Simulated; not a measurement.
# GaF2, r2SCAN: a self-consistent calculation at fixed positions

Program: an electronic-structure code (development build), plane waves with its own PAW datasets. The system is an isolated atom, molecule or cluster in a periodic box.

## Input

Lengths are in Å, energies in eV and positions fractional. Keys for the starting density, mixing and convergence are left out.

```yaml
crystal:
  lattice:
    - [10.052111, 0.0, 0.0]
    - [0.0, 10.726946, 0.0]
    - [0.0, 0.0, 12.229565]
  atoms:
    - { symbol: Ga, position: [0.508077373, 0.559356229, 0.476829796] }
    - { symbol: F, position: [0.529774219, 0.497960071, 0.613497133] }
    - { symbol: F, position: [0.470225781, 0.440643771, 0.386502867] }
kpoints:
  mp_grid: { grid: [1, 1, 1], shift: [0.0, 0.0, 0.0] }
magnetization:
  spin_polarized: false
scf:
  occupations: { method: gaussian, width: 0.022 }
  lower_state_search: "off"
hamiltonian:
  pseudopotentials: { kind: paw }
  xc: r2scan
total_charge: 1
basis:
  ecutwfc: 500
```

## Result

- Free energy: -5399.9870 eV per cell, -1799.9957 eV per atom (its zero depends on the PAW datasets)
- Energy extrapolated to zero smearing: -5399.9870 eV per cell
- Valence electrons: 26
- k-points at the start of the run: 1
- Spin: not polarised

Electrons near each atom are the smooth valence density's integral over a sphere (radii in Å: Ga 1.40, F 0.96). The spheres may overlap, only waves up to 11 Å⁻¹ are summed, and the values aren't ionic charges.

| Atom | Electrons |
|---|---|
| Ga 1 | 12.25 |
| F 2 | 6.59 |
| F 3 | 6.64 |

Long-wave Fourier components of the smooth valence density, as its integral over the cell times exp(-iG·r), in electrons:

| h k l | d, Å | Re | Im |
|---|---|---|---|
| 0 0 1 | 12.230 | -22.0 | -1.62 |
| 0 1 0 | 10.727 | -24.2 | 1.38 |
| 1 0 0 | 10.052 | -25.1 | 0.56 |
| 0 1 1 | 8.064 | 19.4 | -0.74 |
| 0 1 -1 | 8.064 | 21.4 | -3.11 |
| 1 0 1 | 7.766 | 19.6 | 1.03 |
| 1 0 -1 | 7.766 | 22.8 | -2.13 |
| 1 1 0 | 7.335 | 22.7 | -2.00 |
| 1 -1 0 | 7.335 | 24.0 | 0.80 |
| 1 1 1 | 6.290 | -16.7 | 1.64 |
| 1 1 -1 | 6.290 | -21.7 | 3.34 |
| 1 -1 1 | 6.290 | -19.7 | -2.84 |
| 1 -1 -1 | 6.290 | -20.8 | 0.13 |
| 0 0 2 | 6.115 | 12.3 | 3.01 |

This state isn't known to be the ground state.
